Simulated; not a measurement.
# S8Pd2C2Na2, PBE: a self-consistent calculation at fixed positions

Program: an electronic-structure code (development build), plane waves with its own PAW datasets. The cell is a known structure type with other elements put in, then strained and with its atoms displaced. It was generated, and needn't be a real material.

## Input

Lengths are in Å, energies in eV and positions fractional. Keys for the starting density, mixing and convergence are left out.

```yaml
crystal:
  lattice:
    - [-0.001725, 7.177554, -0.026462]
    - [6.888394, -0.001725, -0.084382]
    - [3.513952, 3.61006, -5.997372]
  atoms:
    - { symbol: S, position: [0.28982, 0.453172, 0.763835] }
    - { symbol: S, position: [0.464133, 0.969844, 0.739047] }
    - { symbol: S, position: [0.964142, 0.782807, 0.750959] }
    - { symbol: S, position: [0.770076, 0.312594, 0.7035] }
    - { symbol: S, position: [0.2357, 0.712151, 0.269865] }
    - { symbol: S, position: [0.981614, 0.209542, 0.316966] }
    - { symbol: S, position: [0.491561, 0.99064, 0.291759] }
    - { symbol: S, position: [0.708026, 0.52985, 0.258467] }
    - { symbol: Pd, position: [0.996413, 0.44791, 0.03364] }
    - { symbol: Pd, position: [0.458461, 0.990883, 0.024079] }
    - { symbol: C, position: [0.255395, 0.73007, 0.53176] }
    - { symbol: C, position: [0.745877, 0.246059, 0.502108] }
    - { symbol: Na, position: [0.206643, 0.279536, 0.516231] }
    - { symbol: Na, position: [0.743462, 0.748324, 0.502078] }
kpoints:
  mp_grid: { grid: [3, 3, 3], shift: [0.0, 0.0, 0.5] }
magnetization:
  spin_polarized: false
scf:
  occupations: { method: fermi_dirac }
  lower_state_search: "off"
hamiltonian:
  pseudopotentials: { kind: paw }
  xc: pbe
basis:
  ecutwfc: 420
```

## Result

- Free energy: -24633.9430 eV per cell, -1759.5674 eV per atom (its zero depends on the PAW datasets)
- Energy extrapolated to zero smearing: -24633.7905 eV per cell
- Valence electrons: 110
- k-points at the start of the run: 14
- Spin: not polarised

Electrons near each atom are the smooth valence density's integral over a sphere (radii in Å: S 1.32, Pd 1.40, C 1.06, Na 1.40). The spheres may overlap, only waves up to 11 Å⁻¹ are summed, and the values aren't ionic charges.

| Atom | Electrons |
|---|---|
| S 1 | 5.38 |
| S 2 | 5.26 |
| S 3 | 5.14 |
| S 4 | 5.39 |
| S 5 | 5.82 |
| S 6 | 5.94 |
| S 7 | 5.48 |
| S 8 | 5.24 |
| Pd 9 | 17.90 |
| Pd 10 | 18.01 |
| C 11 | 3.49 |
| C 12 | 3.76 |
| Na 13 | 8.27 |
| Na 14 | 8.25 |

Long-wave Fourier components of the smooth valence density, as its integral over the cell times exp(-iG·r), in electrons:

| h k l | d, Å | Re | Im |
|---|---|---|---|
| 1 0 1 | 6.164 | -0.89 | -5.97 |
| 1 0 0 | 6.123 | 0.74 | -3.17 |
| 0 1 1 | 6.022 | 2.06 | -1.83 |
| 0 0 1 | 5.941 | 3.03 | -3.60 |
| 0 1 0 | 5.897 | -1.73 | -3.08 |
| 1 -1 0 | 4.971 | -31.4 | 5.13 |
| 1 1 1 | 4.968 | -33.5 | -3.51 |
| 1 1 2 | 3.854 | -35.8 | 0.28 |
| 1 -1 -1 | 3.836 | -33.5 | -9.68 |
| 1 -1 1 | 3.789 | -29.7 | 3.02 |
| 1 1 0 | 3.769 | -33.4 | -11.7 |
| 2 0 1 | 3.589 | 36.0 | 5.07 |
| 1 0 2 | 3.478 | 2.50 | -3.08 |
| 0 1 2 | 3.470 | -1.45 | -2.08 |

This state isn't known to be the ground state.
